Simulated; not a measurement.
# O4Zr2, PBE: a self-consistent calculation at fixed positions

Program: an electronic-structure code (development build), plane waves with its own PAW datasets. The cell matches entry 1525705 of the Crystallography Open Database, at 1.000 times its volume per atom.

## Input

Lengths are in Å, energies in eV and positions fractional. Keys for the starting density, mixing and convergence are left out.

```yaml
crystal:
  lattice:
    - [3.5781, 0.0, 0.0]
    - [0.0, 3.5781, 0.0]
    - [0.0, 0.0, 5.1623]
  atoms:
    - { symbol: O, position: [0.0, 0.5, 0.0484] }
    - { symbol: O, position: [0.0, 0.5, 0.5484] }
    - { symbol: O, position: [0.5, 0.0, 0.4516] }
    - { symbol: O, position: [0.5, 0.0, 0.9516] }
    - { symbol: Zr, position: [0.0, 0.0, 0.0] }
    - { symbol: Zr, position: [0.5, 0.5, 0.5] }
kpoints:
  mp_grid: { grid: [5, 5, 4], shift: [0.0, 0.0, 0.0] }
magnetization:
  spin_polarized: false
scf:
  occupations: { method: fermi_dirac, width: 0.0115 }
  lower_state_search: "off"
hamiltonian:
  pseudopotentials: { kind: paw }
  xc: pbe
basis:
  ecutwfc: 420
```

## Result

- Free energy: -10637.8920 eV per cell, -1772.9820 eV per atom (its zero depends on the PAW datasets)
- Energy extrapolated to zero smearing: -10637.8920 eV per cell
- Valence electrons: 48
- k-points at the start of the run: 18
- Spin: not polarised

Electrons near each atom are the smooth valence density's integral over a sphere (radii in Å: O 0.95, Zr 1.40). The spheres may overlap, only waves up to 11 Å⁻¹ are summed, and the values aren't ionic charges.

| Atom | Electrons |
|---|---|
| O 1 | 6.03 |
| O 2 | 6.03 |
| O 3 | 6.03 |
| O 4 | 6.03 |
| Zr 5 | 12.04 |
| Zr 6 | 12.04 |

Long-wave Fourier components of the smooth valence density, as its integral over the cell times exp(-iG·r), in electrons:

| h k l | d, Å | Re | Im |
|---|---|---|---|
| 0 1 1 | 2.941 | 11.6 | 0.00 |
| 0 1 -1 | 2.941 | 11.6 | 0.00 |
| 1 0 1 | 2.941 | 11.6 | 0.00 |
| 1 0 -1 | 2.941 | 11.6 | 0.00 |
| 0 0 2 | 2.581 | 23.9 | 0.00 |
| 1 1 0 | 2.530 | -6.65 | 0.00 |
| 1 -1 0 | 2.530 | -6.65 | 0.00 |
| 0 1 2 | 2.093 | 0.00 | 7.57 |
| 0 1 -2 | 2.093 | 0.00 | -7.57 |
| 1 0 2 | 2.093 | 0.00 | -7.57 |
| 1 0 -2 | 2.093 | 0.00 | 7.57 |
| 1 1 2 | 1.807 | -3.49 | 0.00 |
| 1 1 -2 | 1.807 | -3.49 | 0.00 |
| 1 -1 2 | 1.807 | -3.49 | 0.00 |

This state isn't known to be the ground state.
